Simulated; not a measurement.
# TiPbO3, PBE: a self-consistent calculation at fixed positions

Program: an electronic-structure code (development build), plane waves with its own PAW datasets. The cell is strained, with displaced atoms. It was generated, and needn't be a real material.

## Input

Lengths are in Å, energies in eV and positions fractional. Keys for the starting density, mixing and convergence are left out.

```yaml
crystal:
  lattice:
    - [3.734617, 0.078984, -0.052565]
    - [0.078984, 3.986005, -0.025435]
    - [-0.055944, -0.027069, 4.258645]
  atoms:
    - { symbol: Ti, position: [0.99483, 0.002868, 0.034234] }
    - { symbol: Pb, position: [0.506005, 0.500878, 0.505808] }
    - { symbol: O, position: [0.999219, 0.005402, 0.607152] }
    - { symbol: O, position: [0.500326, 0.002903, 0.115937] }
    - { symbol: O, position: [0.994474, 0.497507, 0.108559] }
kpoints:
  mp_grid: { grid: [5, 5, 4], shift: [0.5, 0.0, 0.0] }
magnetization:
  spin_polarized: false
scf:
  occupations: { method: fermi_dirac }
  lower_state_search: "off"
hamiltonian:
  pseudopotentials: { kind: paw }
  xc: pbe
basis:
  ecutwfc: 420
```

## Result

- Free energy: -16112.3187 eV per cell, -3222.4637 eV per atom (its zero depends on the PAW datasets)
- Energy extrapolated to zero smearing: -16112.3187 eV per cell
- Valence electrons: 44
- k-points at the start of the run: 51
- Spin: not polarised

Electrons near each atom are the smooth valence density's integral over a sphere (radii in Å: Ti 1.40, Pb 1.40, O 0.95). The spheres may overlap, only waves up to 11 Å⁻¹ are summed, and the values aren't ionic charges.

| Atom | Electrons |
|---|---|
| Ti 1 | 12.03 |
| Pb 2 | 11.83 |
| O 3 | 5.67 |
| O 4 | 5.75 |
| O 5 | 5.68 |

Long-wave Fourier components of the smooth valence density, as the integral over the cell of the density times exp(-iG·r), in electrons:

| h k l | d, Å | Re | Im |
|---|---|---|---|
| 0 0 1 | 4.257 | 2.82 | -5.03 |
| 0 1 0 | 3.983 | 4.34 | -0.46 |
| 1 0 0 | 3.731 | 4.33 | 0.82 |
| 0 1 -1 | 2.926 | 10.6 | -1.01 |
| 0 1 1 | 2.892 | 10.4 | 0.66 |
| 1 0 -1 | 2.844 | 10.4 | -1.08 |
| 1 1 0 | 2.780 | 9.30 | -0.46 |
| 1 0 1 | 2.769 | 10.3 | 1.18 |
| 1 -1 0 | 2.670 | 8.90 | 0.14 |
| 1 1 -1 | 2.358 | -8.48 | -5.82 |
| 1 1 1 | 2.298 | -8.13 | 6.27 |
| 1 -1 -1 | 2.273 | -7.93 | -5.65 |
| 1 -1 1 | 2.250 | -8.01 | 6.06 |
| 0 0 2 | 2.129 | 11.2 | -12.3 |

This state isn't known to be the ground state.
